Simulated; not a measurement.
# CdTi3N, HSE06: a self-consistent calculation at fixed positions

Program: an electronic-structure code (development build), plane waves with its own PAW datasets. The cell is a known structure type with other elements put in, at an estimated volume. It was generated, and needn't be a real material.

## Input

Lengths are in Å, energies in eV and positions fractional. Keys for the starting density, mixing and convergence are left out.

```yaml
crystal:
  lattice:
    - [3.99732792, 0.0, 0.0]
    - [0.0, 3.99732792, 0.0]
    - [0.0, 0.0, 3.99732792]
  atoms:
    - { symbol: Cd, position: [0.0, 0.0, 0.0] }
    - { symbol: Ti, position: [0.0, 0.5, 0.5], spin: 1.0 }
    - { symbol: Ti, position: [0.5, 0.0, 0.5], spin: 1.0 }
    - { symbol: Ti, position: [0.5, 0.5, 0.0], spin: 1.0 }
    - { symbol: "N", position: [0.5, 0.5, 0.5] }
kpoints:
  mp_grid: { grid: [5, 5, 5], shift: [0, 0, 0] }
magnetization:
  spin_polarized: true
scf:
  occupations: { method: fermi_dirac }
hamiltonian:
  pseudopotentials: { kind: paw }
  xc: hse06
basis:
  ecutwfc: 420
```

## Result

- Free energy: -16142.6125 eV per cell, -3228.5225 eV per atom (its zero depends on the PAW datasets)
- Energy extrapolated to zero smearing: -16142.5886 eV per cell
- Valence electrons: 61
- k-points at the start of the run: 10
- Spin: collinear
- Total spin moment of the cell: about -1.2 μB

Electrons near each atom are the smooth valence density's integral over a sphere (radii in Å: Cd 1.40, Ti 1.40, N 1.02). The spheres may overlap, only waves up to 11 Å⁻¹ are summed, and the values aren't ionic charges. The spin moments are the program's own, from other spheres that don't overlap.

| Atom | Electrons | Spin moment, μB |
|---|---|---|
| Cd 1 | 19.29 | 0.01 |
| Ti 2 | 11.51 | -0.24 |
| Ti 3 | 11.51 | -0.24 |
| Ti 4 | 11.51 | -0.24 |
| N 5 | 5.30 | 0.04 |

Long-wave Fourier components of the smooth valence density, as its integral over the cell times exp(-iG·r), in electrons:

| h k l | d, Å | Re | Im |
|---|---|---|---|
| 0 0 1 | 3.997 | 2.95 | 0.00 |
| 0 1 0 | 3.997 | 2.95 | 0.00 |
| 1 0 0 | 3.997 | 2.95 | 0.00 |
| 0 1 1 | 2.826 | 9.24 | 0.00 |
| 0 1 -1 | 2.826 | 9.24 | 0.00 |
| 1 0 1 | 2.826 | 9.24 | 0.00 |
| 1 0 -1 | 2.826 | 9.24 | 0.00 |
| 1 1 0 | 2.826 | 9.24 | 0.00 |
| 1 -1 0 | 2.826 | 9.24 | 0.00 |
| 1 1 1 | 2.308 | 25.1 | 0.00 |
| 1 1 -1 | 2.308 | 25.1 | 0.00 |
| 1 -1 1 | 2.308 | 25.1 | 0.00 |
| 1 -1 -1 | 2.308 | 25.1 | 0.00 |
| 0 0 2 | 1.999 | 25.6 | 0.00 |

This state isn't known to be the ground state. A hybrid can settle in a wrong state on a partly filled d or f shell, so these values are doubtful.
